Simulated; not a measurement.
# TaS2Au, a composed functional: a self-consistent calculation at fixed positions

Program: an electronic-structure code (development build), plane waves with its own PAW datasets. The cell is a known structure type with other elements put in, at an estimated volume. It was generated, and needn't be a real material.

## Input

Lengths are in Å, energies in eV and positions fractional. Keys for the starting density, mixing and convergence are left out.

```yaml
crystal:
  lattice:
    - [3.127259, 0.0, 0.0]
    - [-1.563629, 2.708288, 0.0]
    - [0.0, 0.0, 8.499961]
  atoms:
    - { symbol: Ta, position: [0.3333, 0.6667, 0.5] }
    - { symbol: S, position: [0.0, 0.0, 0.31] }
    - { symbol: S, position: [0.0, 0.0, 0.69] }
    - { symbol: Au, position: [0.0, 0.0, 0.0] }
kpoints:
  mp_grid: { grid: [4, 4, 1], shift: [0, 0, 0] }
magnetization:
  spin_polarized: false
scf:
  occupations: { method: methfessel_paxton, width: 0.0347 }
hamiltonian:
  pseudopotentials: { kind: paw }
  xc:
    exchange: pbe
    correlation: pbe
    exx: { coeff: 0.483, omega: 0.335 }
basis:
  ecutwfc: 420
```

## Result

The hybrid ran on the mesh above. Its free energy and density were then corrected to a 7×7×2 mesh, by adding the change that a PBE run showed between the two meshes.

- Free energy: -24897.3875 eV per cell, -6224.3469 eV per atom (its zero depends on the PAW datasets)
- Valence electrons: 44
- k-points at the start of the run: 7
- Spin: not polarised

Electrons near each atom are the smooth valence density's integral over a sphere (radii in Å: Ta 1.40, S 1.32, Au 1.40). The spheres may overlap, only waves up to 11 Å⁻¹ are summed, and the values aren't ionic charges.

| Atom | Electrons |
|---|---|
| Ta 1 | 11.57 |
| S 2 | 5.64 |
| S 3 | 5.64 |
| Au 4 | 17.69 |

Long-wave Fourier components of the smooth valence density, as its integral over the cell times exp(-iG·r), in electrons:

| h k l | d, Å | Re | Im |
|---|---|---|---|
| 0 0 1 | 8.500 | 2.03 | 0.00 |
| 0 0 2 | 4.250 | 17.9 | 0.00 |
| 0 0 3 | 2.833 | 9.52 | 0.00 |
| 0 1 0 | 2.708 | 12.1 | 4.96 |
| 1 0 0 | 2.708 | 12.1 | -4.96 |
| 1 -1 0 | 2.708 | 12.1 | 4.96 |
| 1 0 1 | 2.580 | 11.3 | 4.60 |
| 1 0 -1 | 2.580 | 11.3 | 4.60 |
| 0 1 1 | 2.580 | 11.3 | -4.60 |
| 0 1 -1 | 2.580 | 11.3 | -4.60 |
| 1 -1 1 | 2.580 | 11.4 | -4.60 |
| 1 -1 -1 | 2.580 | 11.4 | -4.60 |
| 0 1 2 | 2.284 | 4.60 | 3.75 |
| 0 1 -2 | 2.284 | 4.60 | 3.75 |

This state isn't known to be the ground state.
